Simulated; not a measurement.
# CuRb, PBE with spin-orbit coupling: a self-consistent calculation at fixed positions

Program: an electronic-structure code (development build), plane waves with its own PAW datasets. The cell is a known structure type with other elements put in, then strained and with its atoms displaced. It was generated, and needn't be a real material.

## Input

Lengths are in Å, energies in eV and positions fractional. Keys for the starting density, mixing and convergence are left out.

```yaml
crystal:
  lattice:
    - [4.166045, 0.015124, -0.000155]
    - [0.015124, 4.37543, 0.037625]
    - [-0.000155, 0.037625, 4.187432]
  atoms:
    - { symbol: Cu, position: [0.968696, 0.966748, 0.028867], spin: 1, spin_axis: [-4.0e-05, 0.00898, 0.99996] }
    - { symbol: Rb, position: [0.451432, 0.534058, 0.500847] }
kpoints:
  mp_grid: { grid: [4, 4, 4], shift: [0.0, 0.5, 0.0] }
magnetization:
  noncollinear: true
  spin_orbit: true
scf:
  occupations: { method: fermi_dirac }
hamiltonian:
  pseudopotentials: { kind: paw_fr }
  xc: pbe
basis:
  ecutwfc: 420
```

## Result

- Free energy: -9892.3399 eV per cell, -4946.1700 eV per atom (its zero depends on the PAW datasets)
- Energy extrapolated to zero smearing: -9892.3346 eV per cell
- Valence electrons: 28
- k-points at the start of the run: 64
- Spin: spinor wavefunctions, with every site's spin moment under 0.01 μB

Electrons near each atom are the smooth valence density's integral over a sphere (radii in Å: Cu 1.40, Rb 1.40). The spheres may overlap, only waves up to 11 Å⁻¹ are summed, and the values aren't ionic charges.

| Atom | Electrons |
|---|---|
| Cu 1 | 18.14 |
| Rb 2 | 7.44 |

Long-wave Fourier components of the smooth valence density, as its integral over the cell times exp(-iG·r), in electrons:

| h k l | d, Å | Re | Im |
|---|---|---|---|
| 0 1 0 | 4.375 | 10.5 | 4.74 |
| 0 0 1 | 4.187 | 10.5 | -2.95 |
| 1 0 0 | 4.166 | 10.7 | 1.50 |
| 0 1 1 | 3.052 | 18.9 | -0.51 |
| 1 1 0 | 3.028 | 17.7 | 6.18 |
| 1 -1 0 | 3.006 | 18.2 | 1.88 |
| 0 1 -1 | 2.999 | 17.6 | 4.71 |
| 1 0 -1 | 2.953 | 17.4 | 6.61 |
| 1 0 1 | 2.953 | 18.4 | 1.42 |
| 1 1 1 | 2.468 | 9.75 | 2.66 |
| 1 -1 -1 | 2.456 | 10.3 | 0.67 |
| 1 1 -1 | 2.439 | 7.86 | 6.95 |
| 1 -1 1 | 2.428 | 10.2 | -3.99 |
| 0 2 0 | 2.187 | 13.3 | 4.00 |

This state isn't known to be the ground state.
